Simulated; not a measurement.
# Ir2C, r2SCAN: a self-consistent calculation at fixed positions

Program: an electronic-structure code (development build), plane waves with its own PAW datasets. The cell is a known structure type with other elements put in, then strained and with its atoms displaced. It was generated, and needn't be a real material.

## Input

Lengths are in Å, energies in eV and positions fractional. Keys for the starting density, mixing and convergence are left out.

```yaml
crystal:
  lattice:
    - [0.052497, 2.478006, 2.516534]
    - [2.641256, -0.023607, 2.592638]
    - [2.620546, 2.5334, -0.002898]
  atoms:
    - { symbol: Ir, position: [0.31901, 0.249171, 0.212303] }
    - { symbol: Ir, position: [0.768423, 0.673195, 0.802755] }
    - { symbol: C, position: [0.026325, 0.953736, 0.07691] }
kpoints:
  mp_grid: { grid: [6, 6, 6], shift: [0.5, 0.5, 0.0] }
magnetization:
  spin_polarized: false
scf:
  occupations: { method: fermi_dirac, width: 0.0218 }
  lower_state_search: "off"
hamiltonian:
  pseudopotentials: { kind: paw }
  xc: r2scan
basis:
  ecutwfc: 500
```

## Result

- Free energy: -24144.5489 eV per cell, -8048.1830 eV per atom (its zero depends on the PAW datasets)
- Energy extrapolated to zero smearing: -24144.5477 eV per cell
- Valence electrons: 38
- k-points at the start of the run: 108
- Spin: not polarised

Electrons near each atom are the smooth valence density's integral over a sphere (radii in Å: Ir 1.40, C 1.06). The spheres may overlap, only waves up to 11 Å⁻¹ are summed, and the values aren't ionic charges.

| Atom | Electrons |
|---|---|
| Ir 1 | 16.92 |
| Ir 2 | 16.86 |
| C 3 | 4.05 |

Long-wave Fourier components of the smooth valence density, as its integral over the cell times exp(-iG·r), in electrons:

| h k l | d, Å | Re | Im |
|---|---|---|---|
| 0 1 0 | 3.001 | -2.44 | -0.51 |
| 0 0 1 | 2.970 | 7.53 | -1.27 |
| 1 1 1 | 2.962 | 4.33 | -0.94 |
| 1 0 0 | 2.884 | -0.82 | 0.47 |
| 0 1 1 | 2.604 | -14.8 | -3.73 |
| 1 1 0 | 2.554 | -13.5 | 0.72 |
| 1 0 1 | 2.516 | -13.9 | 4.01 |
| 1 2 1 | 1.850 | 9.99 | 1.43 |
| 0 1 -1 | 1.821 | 8.46 | 3.00 |
| 1 1 2 | 1.821 | 9.84 | -1.85 |
| 1 0 -1 | 1.798 | 8.93 | -1.58 |
| 1 -1 0 | 1.798 | 8.74 | -4.92 |
| 2 1 1 | 1.765 | 8.66 | -3.35 |
| 1 2 2 | 1.576 | -0.06 | -0.36 |

This state isn't known to be the ground state.
